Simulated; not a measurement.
# Sb2Ag6S6, r2SCAN: a self-consistent calculation at fixed positions

Program: an electronic-structure code (development build), plane waves with its own PAW datasets. The cell is strained, with displaced atoms. It was generated, and needn't be a real material.

## Input

Lengths are in Å, energies in eV and positions fractional. Keys for the starting density, mixing and convergence are left out.

```yaml
crystal:
  lattice:
    - [6.855085, -0.134942, -0.044754]
    - [-1.785866, 6.539966, 0.094989]
    - [-1.654414, -1.958535, 6.502877]
  atoms:
    - { symbol: Sb, position: [0.099016, 0.095668, 0.087208] }
    - { symbol: Sb, position: [0.584138, 0.585567, 0.582084] }
    - { symbol: Ag, position: [0.624812, 0.497047, 0.004869] }
    - { symbol: Ag, position: [0.991959, 0.629346, 0.496502] }
    - { symbol: Ag, position: [0.503692, 0.004509, 0.63543] }
    - { symbol: Ag, position: [4.7e-05, 0.137947, 0.493907] }
    - { symbol: Ag, position: [0.136534, 0.50801, 0.000387] }
    - { symbol: Ag, position: [0.500669, 0.004983, 0.146056] }
    - { symbol: S, position: [0.805856, 0.206623, 0.999186] }
    - { symbol: S, position: [0.00919, 0.797164, 0.211588] }
    - { symbol: S, position: [0.205904, 0.004539, 0.788058] }
    - { symbol: S, position: [0.706833, 0.2965, 0.510214] }
    - { symbol: S, position: [0.277858, 0.493142, 0.707158] }
    - { symbol: S, position: [0.487269, 0.693851, 0.304334] }
kpoints:
  mp_grid: { grid: [3, 3, 3], shift: [0.0, 0.0, 0.0] }
magnetization:
  spin_polarized: false
scf:
  occupations: { method: fermi_dirac }
  lower_state_search: "off"
hamiltonian:
  pseudopotentials: { kind: paw }
  xc: r2scan
basis:
  ecutwfc: 500
```

## Result

- Free energy: -64055.6617 eV per cell, -4575.4044 eV per atom (its zero depends on the PAW datasets)
- Energy extrapolated to zero smearing: -64055.6572 eV per cell
- Valence electrons: 180
- k-points at the start of the run: 14
- Spin: not polarised

Electrons near each atom are the smooth valence density's integral over a sphere (radii in Å: Sb 1.40, Ag 1.40, S 1.32). The spheres may overlap, only waves up to 11 Å⁻¹ are summed, and the values aren't ionic charges.

| Atom | Electrons |
|---|---|
| Sb 1 | 13.29 |
| Sb 2 | 13.34 |
| Ag 3 | 17.93 |
| Ag 4 | 18.04 |
| Ag 5 | 18.02 |
| Ag 6 | 18.01 |
| Ag 7 | 18.06 |
| Ag 8 | 17.96 |
| S 9 | 5.46 |
| S 10 | 5.46 |
| S 11 | 5.41 |
| S 12 | 5.50 |
| S 13 | 5.45 |
| S 14 | 5.54 |

Long-wave Fourier components of the smooth valence density, as its integral over the cell times exp(-iG·r), in electrons:

| h k l | d, Å | Re | Im |
|---|---|---|---|
| 0 0 1 | 6.517 | -1.71 | -2.20 |
| 1 0 0 | 6.252 | -0.69 | -1.46 |
| 0 1 0 | 6.242 | -1.47 | -2.27 |
| 1 -1 0 | 5.458 | -11.4 | -0.31 |
| 1 0 -1 | 5.433 | -10.4 | -3.12 |
| 0 1 -1 | 5.315 | -11.6 | -0.09 |
| 1 -1 -1 | 4.238 | 1.40 | 0.13 |
| 1 -1 1 | 4.133 | 0.11 | -0.43 |
| 0 1 1 | 3.983 | -8.51 | -18.6 |
| 1 1 -1 | 3.971 | 3.03 | 2.05 |
| 1 0 1 | 3.941 | -8.93 | -20.3 |
| 1 1 0 | 3.809 | -8.87 | -17.5 |
| 1 0 -2 | 3.347 | 30.3 | -14.8 |
| 0 1 -2 | 3.293 | -31.5 | 12.8 |

This state isn't known to be the ground state.
